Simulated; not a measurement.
# Na2Sb2O6, a composed functional: a self-consistent calculation at fixed positions

Program: an electronic-structure code (development build), plane waves with its own PAW datasets. The cell is strained, with displaced atoms. It was generated, and needn't be a real material. It carries a charge of -2 e.

## Input

Lengths are in Å, energies in eV and positions fractional. Keys for the starting density, mixing and convergence are left out.

```yaml
crystal:
  lattice:
    - [2.659525, 4.611325, 0.006305]
    - [-2.663447, 4.61359, 0.003186]
    - [0.004433, -3.069479, 5.32778]
  atoms:
    - { symbol: Na, position: [0.604042, 0.656836, 0.960681] }
    - { symbol: Na, position: [0.328516, 0.365106, 0.07482] }
    - { symbol: Sb, position: [0.835208, 0.853275, 0.500225] }
    - { symbol: Sb, position: [0.21177, 0.149207, 0.486245] }
    - { symbol: O, position: [0.837097, 0.00691, 0.314138] }
    - { symbol: O, position: [0.444668, 0.780089, 0.293484] }
    - { symbol: O, position: [0.045033, 0.430896, 0.308098] }
    - { symbol: O, position: [0.21131, 0.972351, 0.714649] }
    - { symbol: O, position: [0.565277, 0.176395, 0.701236] }
    - { symbol: O, position: [0.950848, 0.524031, 0.701071] }
kpoints:
  mp_grid: { grid: [3, 3, 2], shift: [0, 0, 0] }
magnetization:
  spin_polarized: false
scf:
  occupations: { method: methfessel_paxton, width: 0.0578 }
hamiltonian:
  pseudopotentials: { kind: paw }
  xc: { exchange: pbe, correlation: pbe, exx: { coeff: 0.44 } }
total_charge: -2
basis:
  ecutwfc: 420
```

## Result

The hybrid ran on the mesh above. Its free energy and density were then corrected to a 4×4×4 mesh, by adding the change that a PBE run showed between the two meshes.

- Free energy: -19335.2160 eV per cell, -1933.5216 eV per atom (its zero depends on the PAW datasets)
- Valence electrons: 86
- k-points at the start of the run: 10
- Spin: not polarised

Electrons near each atom are the smooth valence density's integral over a sphere (radii in Å: Na 1.40, Sb 1.40, O 0.95). The spheres may overlap, only waves up to 11 Å⁻¹ are summed, and the values aren't ionic charges.

| Atom | Electrons |
|---|---|
| Na 1 | 8.48 |
| Na 2 | 8.47 |
| Sb 3 | 14.74 |
| Sb 4 | 14.56 |
| O 5 | 6.08 |
| O 6 | 5.94 |
| O 7 | 5.95 |
| O 8 | 5.87 |
| O 9 | 6.02 |
| O 10 | 5.79 |

Long-wave Fourier components of the smooth valence density, as the integral over the cell of the density times exp(-iG·r), in electrons:

| h k l | d, Å | Re | Im |
|---|---|---|---|
| 0 0 1 | 5.331 | -19.8 | -2.06 |
| 0 1 0 | 4.432 | 8.02 | 0.42 |
| 1 0 0 | 4.431 | 3.39 | -3.43 |
| 1 1 -1 | 4.429 | 7.18 | -2.93 |
| 1 1 0 | 3.999 | -18.7 | -0.74 |
| 0 1 -1 | 3.995 | -22.4 | -0.21 |
| 1 0 -1 | 3.990 | -16.1 | -0.18 |
| 1 0 1 | 3.023 | -18.4 | -2.06 |
| 0 1 1 | 3.021 | -18.2 | 2.78 |
| 1 1 -2 | 3.018 | -17.3 | -0.08 |
| 0 0 2 | 2.666 | 4.64 | 0.54 |
| 1 2 -1 | 2.664 | 15.1 | -3.02 |
| 2 1 -1 | 2.662 | 15.2 | 0.77 |
| 1 -1 0 | 2.662 | 17.4 | 2.69 |

This state isn't known to be the ground state.
